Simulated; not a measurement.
# K2S4Lu2, a composed functional: a self-consistent calculation at fixed positions

Program: an electronic-structure code (development build), plane waves with its own PAW datasets. The cell is a known structure type with other elements put in, at an estimated volume, with no exact symmetry. It was generated, and needn't be a real material.

## Input

Lengths are in Å, energies in eV and positions fractional. Keys for the starting density, mixing and convergence are left out.

```yaml
crystal:
  lattice:
    - [3.44422989, 0.01028478, -0.05230078]
    - [-1.71320746, 2.9790412, 0.0278061]
    - [-0.25609123, 0.00936319, 17.17537596]
  atoms:
    - { symbol: K, position: [0.958056, 0.892125, 0.97589] }
    - { symbol: K, position: [0.949043, 0.070092, 0.480218] }
    - { symbol: S, position: [0.361827, 0.755389, 0.158155] }
    - { symbol: S, position: [0.727983, 0.339435, 0.651529] }
    - { symbol: S, position: [0.256126, 0.638272, 0.335404] }
    - { symbol: S, position: [0.667832, 0.293911, 0.833474] }
    - { symbol: Lu, position: [0.966292, 0.025956, 0.256907] }
    - { symbol: Lu, position: [0.989446, 0.996043, 0.732333] }
kpoints:
  mp_grid: { grid: [6, 6, 1], shift: [0.5, 0.0, 0.0] }
magnetization:
  spin_polarized: false
scf:
  occupations: { method: fermi_dirac, width: 0.122 }
  lower_state_search: "off"
hamiltonian:
  pseudopotentials: { kind: paw }
  xc: { exchange: rpw86, correlation: lyp }
basis:
  ecutwfc: 420
```

## Result

- Free energy: -36374.8556 eV per cell, -4546.8569 eV per atom (its zero depends on the PAW datasets)
- Energy extrapolated to zero smearing: -36374.8372 eV per cell
- Valence electrons: 92
- k-points at the start of the run: 18
- Spin: not polarised

Electrons near each atom are the smooth valence density's integral over a sphere (radii in Å: K 1.40, S 1.32, Lu 1.40). The spheres may overlap, only waves up to 11 Å⁻¹ are summed, and the values aren't ionic charges.

| Atom | Electrons |
|---|---|
| K 1 | 7.85 |
| K 2 | 7.87 |
| S 3 | 5.48 |
| S 4 | 5.75 |
| S 5 | 5.81 |
| S 6 | 5.53 |
| Lu 7 | 23.45 |
| Lu 8 | 23.39 |

Long-wave Fourier components of the smooth valence density, as its integral over the cell times exp(-iG·r), in electrons:

| h k l | d, Å | Re | Im |
|---|---|---|---|
| 0 0 1 | 17.169 | -4.06 | 0.00 |
| 0 0 2 | 8.585 | -40.3 | 0.63 |
| 0 0 3 | 5.723 | 9.55 | 1.99 |
| 0 0 4 | 4.292 | 38.3 | 10.4 |
| 0 0 5 | 3.434 | -13.3 | -1.81 |
| 1 0 0 | 2.990 | 40.2 | 7.96 |
| 0 1 0 | 2.984 | 38.8 | -1.49 |
| 1 -1 0 | 2.975 | 33.2 | 8.28 |
| 1 0 -1 | 2.959 | 1.96 | -1.13 |
| 1 -1 -1 | 2.944 | -13.8 | -7.20 |
| 0 1 1 | 2.941 | 2.38 | 5.46 |
| 0 1 -1 | 2.939 | -6.03 | 5.89 |
| 1 0 1 | 2.933 | -9.63 | -0.14 |
| 1 -1 1 | 2.918 | 10.7 | -4.26 |

This state isn't known to be the ground state.
